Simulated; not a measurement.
# Br4Pd, a composed functional: a self-consistent calculation at fixed positions

Program: an electronic-structure code (development build), plane waves with its own PAW datasets. The system is an isolated atom, molecule or cluster in a periodic box.

## Input

Lengths are in Å, energies in eV and positions fractional. Keys for the starting density, mixing and convergence are left out.

```yaml
crystal:
  lattice:
    - [11.123903, 0.0, 0.0]
    - [0.0, 10.204652, 0.0]
    - [0.0, 0.0, 11.963301]
  atoms:
    - { symbol: Br, position: [0.329248582, 0.641092196, 0.492661276] }
    - { symbol: Br, position: [0.514610719, 0.536495473, 0.693852943] }
    - { symbol: Br, position: [0.480956905, 0.45319209, 0.306147057] }
    - { symbol: Pd, position: [0.497092017, 0.497733814, 0.505288228], spin: 1 }
    - { symbol: Br, position: [0.670751418, 0.358907804, 0.515042023] }
kpoints:
  mp_grid: { grid: [1, 1, 1], shift: [0.0, 0.0, 0.0] }
magnetization:
  spin_polarized: true
scf:
  occupations: { method: fermi_dirac }
hamiltonian:
  pseudopotentials: { kind: paw }
  xc: { exchange: { b88: 0.59, rpbe: 0.41 }, correlation: pbe }
basis:
  ecutwfc: 420
```

## Result

- Free energy: -18157.3592 eV per cell, -3631.4718 eV per atom (its zero depends on the PAW datasets)
- Energy extrapolated to zero smearing: -18157.2255 eV per cell
- Valence electrons: 46
- k-points at the start of the run: 1
- Spin: collinear
- Total spin moment of the cell: about 1.8 μB

Electrons near each atom are the smooth valence density's integral over a sphere (radii in Å: Br 1.40, Pd 1.40). The spheres may overlap, only waves up to 11 Å⁻¹ are summed, and the values aren't ionic charges. The spin moments are the program's own, from other spheres that don't overlap.

| Atom | Electrons | Spin moment, μB |
|---|---|---|
| Br 1 | 5.99 | 0.20 |
| Br 2 | 6.04 | 0.20 |
| Br 3 | 5.95 | 0.23 |
| Pd 4 | 17.40 | 0.38 |
| Br 5 | 5.97 | 0.21 |

Long-wave Fourier components of the smooth valence density, as its integral over the cell times exp(-iG·r), in electrons:

| h k l | d, Å | Re | Im |
|---|---|---|---|
| 0 0 1 | 11.963 | -35.1 | 0.88 |
| 1 0 0 | 11.124 | -36.6 | -0.50 |
| 0 1 0 | 10.205 | -37.8 | -0.65 |
| 1 0 1 | 8.146 | 24.9 | -0.31 |
| 1 0 -1 | 8.146 | 28.9 | 1.08 |
| 0 1 1 | 7.764 | 26.1 | -0.46 |
| 0 1 -1 | 7.764 | 30.7 | 1.17 |
| 1 1 0 | 7.520 | 39.7 | 1.07 |
| 1 -1 0 | 7.520 | 23.9 | -0.16 |
| 1 1 1 | 6.367 | -26.9 | 0.28 |
| 1 1 -1 | 6.367 | -34.9 | -1.67 |
| 1 -1 1 | 6.367 | -16.6 | 0.43 |
| 1 -1 -1 | 6.367 | -14.7 | -0.45 |
| 0 0 2 | 5.982 | 18.2 | -1.58 |

This state isn't known to be the ground state.
